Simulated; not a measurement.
# Pb4Fe3O8Cl, r2SCAN: a self-consistent calculation at fixed positions

Program: an electronic-structure code (development build), plane waves with its own PAW datasets. The cell is strained, with displaced atoms. It was generated, and needn't be a real material.

## Input

Lengths are in Å, energies in eV and positions fractional. Keys for the starting density, mixing and convergence are left out.

```yaml
crystal:
  lattice:
    - [3.810716, -0.015744, 0.012659]
    - [-0.015744, 3.84549, -0.024086]
    - [0.049441, -0.09407, 14.811599]
  atoms:
    - { symbol: Pb, position: [0.016092, 0.963795, 0.992365] }
    - { symbol: Pb, position: [0.033157, 0.043949, 0.239808] }
    - { symbol: Pb, position: [0.956187, 0.995378, 0.496287] }
    - { symbol: Pb, position: [0.002552, 0.950439, 0.755928] }
    - { symbol: Fe, position: [0.485642, 0.568788, 0.371118] }
    - { symbol: Fe, position: [0.462688, 0.418969, 0.611031] }
    - { symbol: Fe, position: [0.489809, 0.499937, 0.862391] }
    - { symbol: O, position: [0.522264, 0.966521, 0.327863] }
    - { symbol: O, position: [0.915691, 0.561426, 0.327887] }
    - { symbol: O, position: [0.450444, 0.493187, 0.471555] }
    - { symbol: O, position: [0.515207, 0.993108, 0.608833] }
    - { symbol: O, position: [0.999461, 0.537253, 0.611501] }
    - { symbol: O, position: [0.466239, 0.440427, 0.746395] }
    - { symbol: O, position: [0.535501, 0.965388, 0.9152] }
    - { symbol: O, position: [0.009828, 0.521618, 0.920193] }
    - { symbol: Cl, position: [0.525667, 0.461756, 0.129155] }
kpoints:
  mp_grid: { grid: [5, 5, 2], shift: [0.0, 0.0, 0.0] }
magnetization:
  spin_polarized: false
scf:
  occupations: { method: methfessel_paxton, width: 0.2197 }
  lower_state_search: "off"
hamiltonian:
  pseudopotentials: { kind: paw }
  xc: r2scan
basis:
  ecutwfc: 500
```

## Result

- Free energy: -66764.3436 eV per cell, -4172.7715 eV per atom (its zero depends on the PAW datasets)
- Energy extrapolated to zero smearing: -66764.3408 eV per cell
- Valence electrons: 159
- k-points at the start of the run: 26
- Spin: not polarised

Electrons near each atom are the smooth valence density's integral over a sphere (radii in Å: Pb 1.40, Fe 1.40, O 0.95, Cl 1.28). The spheres may overlap, only waves up to 11 Å⁻¹ are summed, and the values aren't ionic charges.

| Atom | Electrons |
|---|---|
| Pb 1 | 12.24 |
| Pb 2 | 11.97 |
| Pb 3 | 11.89 |
| Pb 4 | 11.80 |
| Fe 5 | 18.30 |
| Fe 6 | 17.03 |
| Fe 7 | 16.39 |
| O 8 | 5.80 |
| O 9 | 5.73 |
| O 10 | 5.94 |
| O 11 | 5.80 |
| O 12 | 5.69 |
| O 13 | 5.74 |
| O 14 | 5.71 |
| O 15 | 5.74 |
| Cl 16 | 6.23 |

Long-wave Fourier components of the smooth valence density, as its integral over the cell times exp(-iG·r), in electrons:

| h k l | d, Å | Re | Im |
|---|---|---|---|
| 0 0 1 | 14.810 | -17.0 | 13.9 |
| 0 0 2 | 7.405 | 0.51 | 19.5 |
| 0 0 3 | 4.937 | 10.1 | 20.4 |
| 0 1 0 | 3.845 | -13.5 | 4.67 |
| 1 0 0 | 3.811 | -16.2 | -2.68 |
| 0 1 -1 | 3.733 | 6.15 | 10.4 |
| 0 1 1 | 3.710 | 14.6 | -7.73 |
| 0 0 4 | 3.703 | -14.7 | -5.96 |
| 1 0 1 | 3.696 | 16.7 | -8.47 |
| 1 0 -1 | 3.684 | 9.73 | 8.07 |
| 0 1 -2 | 3.430 | 16.3 | 10.7 |
| 1 0 2 | 3.397 | -1.29 | -8.34 |
| 0 1 2 | 3.395 | -13.8 | -7.38 |
| 1 0 -2 | 3.379 | 4.35 | 10.8 |

This state isn't known to be the ground state.
